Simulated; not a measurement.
# O8Zn6Ge2, PBE: a self-consistent calculation at fixed positions

Program: an electronic-structure code (development build), plane waves with its own PAW datasets. The cell is a known structure type with other elements put in, then strained and with its atoms displaced. It was generated, and needn't be a real material.

## Input

Lengths are in Å, energies in eV and positions fractional. Keys for the starting density, mixing and convergence are left out.

```yaml
crystal:
  lattice:
    - [6.803928, 0.009475, 0.002238]
    - [0.007459, 5.366565, 0.000357]
    - [0.024272, 0.000381, 5.263557]
  atoms:
    - { symbol: O, position: [0.268082, 0.764852, 0.302269] }
    - { symbol: O, position: [0.746965, 0.21552, 0.807125] }
    - { symbol: Zn, position: [0.012759, 0.180026, 0.008861] }
    - { symbol: Zn, position: [0.513746, 0.817628, 0.48561] }
    - { symbol: O, position: [0.717968, 0.643339, 0.4262] }
    - { symbol: O, position: [0.231928, 0.364889, 0.930594] }
    - { symbol: O, position: [0.562108, 0.109513, 0.394321] }
    - { symbol: O, position: [0.03664, 0.899548, 0.904622] }
    - { symbol: Zn, position: [0.748723, 0.692802, 0.010777] }
    - { symbol: Zn, position: [0.260389, 0.33128, 0.497392] }
    - { symbol: Ge, position: [0.249692, 0.685998, 0.000696] }
    - { symbol: Ge, position: [0.767777, 0.321661, 0.489929] }
    - { symbol: O, position: [0.934577, 0.177239, 0.331773] }
    - { symbol: O, position: [0.4412, 0.830509, 0.813236] }
    - { symbol: Zn, position: [0.496438, 0.211279, 0.015361] }
    - { symbol: Zn, position: [0.99461, 0.79746, 0.501354] }
kpoints:
  mp_grid: { grid: [3, 4, 4], shift: [0.5, 0.5, 0.5] }
magnetization:
  spin_polarized: false
scf:
  occupations: { method: fermi_dirac }
  lower_state_search: "off"
hamiltonian:
  pseudopotentials: { kind: paw }
  xc: pbe
basis:
  ecutwfc: 420
```

## Result

- Free energy: -33035.5231 eV per cell, -2064.7202 eV per atom (its zero depends on the PAW datasets)
- Energy extrapolated to zero smearing: -33035.5021 eV per cell
- Valence electrons: 148
- k-points at the start of the run: 24
- Spin: not polarised

Electrons near each atom are the smooth valence density's integral over a sphere (radii in Å: O 0.95, Zn 1.40, Ge 1.40). The spheres may overlap, only waves up to 11 Å⁻¹ are summed, and the values aren't ionic charges.

| Atom | Electrons |
|---|---|
| O 1 | 5.86 |
| O 2 | 5.74 |
| Zn 3 | 13.33 |
| Zn 4 | 13.58 |
| O 5 | 5.85 |
| O 6 | 5.79 |
| O 7 | 5.84 |
| O 8 | 5.85 |
| Zn 9 | 11.05 |
| Zn 10 | 11.02 |
| Ge 11 | 14.91 |
| Ge 12 | 15.20 |
| O 13 | 5.95 |
| O 14 | 5.75 |
| Zn 15 | 11.33 |
| Zn 16 | 11.15 |

Long-wave Fourier components of the smooth valence density, as its integral over the cell times exp(-iG·r), in electrons:

| h k l | d, Å | Re | Im |
|---|---|---|---|
| 1 0 0 | 6.804 | -0.46 | 1.20 |
| 0 1 0 | 5.367 | 4.04 | 0.71 |
| 0 0 1 | 5.263 | -0.18 | -4.26 |
| 1 1 0 | 4.219 | 9.06 | -1.37 |
| 1 -1 0 | 4.208 | -7.67 | 6.16 |
| 1 0 1 | 4.173 | 5.89 | -14.9 |
| 1 0 -1 | 4.153 | 3.44 | -14.2 |
| 0 1 1 | 3.758 | 1.78 | 0.72 |
| 0 1 -1 | 3.757 | 1.30 | -0.52 |
| 2 0 0 | 3.402 | -6.49 | 0.43 |
| 1 1 1 | 3.297 | 3.14 | 5.11 |
| 1 -1 1 | 3.292 | 6.06 | 2.44 |
| 1 1 -1 | 3.287 | 7.82 | 4.48 |
| 1 -1 -1 | 3.282 | 7.26 | 0.99 |

This state isn't known to be the ground state.
